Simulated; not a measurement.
# Pr2Sb2Fe2, a composed functional: a self-consistent calculation at fixed positions

Program: an electronic-structure code (development build), plane waves with its own PAW datasets. The cell is a known structure type with other elements put in, at an estimated volume. It was generated, and needn't be a real material.

## Input

Lengths are in Å, energies in eV and positions fractional. Keys for the starting density, mixing and convergence are left out.

```yaml
crystal:
  lattice:
    - [4.137384, 0.0, 0.0]
    - [0.0, 4.137384, 0.0]
    - [0.0, 0.0, 8.433208]
  atoms:
    - { symbol: Pr, position: [0.0, 0.5, 0.295] }
    - { symbol: Pr, position: [0.5, 0.0, 0.705] }
    - { symbol: Sb, position: [0.0, 0.0, 0.0] }
    - { symbol: Sb, position: [0.5, 0.5, 0.0] }
    - { symbol: Fe, position: [0.0, 0.5, 0.641] }
    - { symbol: Fe, position: [0.5, 0.0, 0.359] }
kpoints:
  mp_grid: { grid: [4, 4, 2], shift: [0.5, 0.5, 0.0] }
magnetization:
  spin_polarized: false
scf:
  occupations: { method: gaussian, width: 0.0875 }
  lower_state_search: "off"
hamiltonian:
  pseudopotentials: { kind: paw }
  xc:
    exchange: { pbe: { weight: 1.0, kappa: 0.746, mu: 0.2688 } }
    correlation: pbesol
basis:
  ecutwfc: 420
```

## Result

- Free energy: -36056.7669 eV per cell, -6009.4612 eV per atom (its zero depends on the PAW datasets)
- Energy extrapolated to zero smearing: -36056.7246 eV per cell
- Valence electrons: 88
- k-points at the start of the run: 6
- Spin: not polarised

Electrons near each atom are the smooth valence density's integral over a sphere (radii in Å: Pr 1.40, Sb 1.40, Fe 1.40). The spheres may overlap, only waves up to 11 Å⁻¹ are summed, and the values aren't ionic charges.

| Atom | Electrons |
|---|---|
| Pr 1 | 10.51 |
| Pr 2 | 10.51 |
| Sb 3 | 13.25 |
| Sb 4 | 13.25 |
| Fe 5 | 15.35 |
| Fe 6 | 15.35 |

Long-wave Fourier components of the smooth valence density, as its integral over the cell times exp(-iG·r), in electrons:

| h k l | d, Å | Re | Im |
|---|---|---|---|
| 0 0 1 | 8.433 | 1.91 | 0.00 |
| 0 0 2 | 4.217 | 3.14 | 0.00 |
| 0 1 1 | 3.714 | 0.00 | -5.80 |
| 0 1 -1 | 3.714 | 0.00 | 5.80 |
| 1 0 1 | 3.714 | 0.00 | 5.80 |
| 1 0 -1 | 3.714 | 0.00 | -5.80 |
| 0 1 2 | 2.953 | 0.00 | 16.5 |
| 0 1 -2 | 2.953 | 0.00 | -16.5 |
| 1 0 2 | 2.953 | 0.00 | -16.5 |
| 1 0 -2 | 2.953 | 0.00 | 16.5 |
| 1 1 0 | 2.926 | -15.9 | 0.00 |
| 1 -1 0 | 2.926 | -15.9 | 0.00 |
| 0 0 3 | 2.811 | 43.6 | 0.00 |
| 1 1 1 | 2.764 | 33.1 | 0.00 |

This state isn't known to be the ground state.
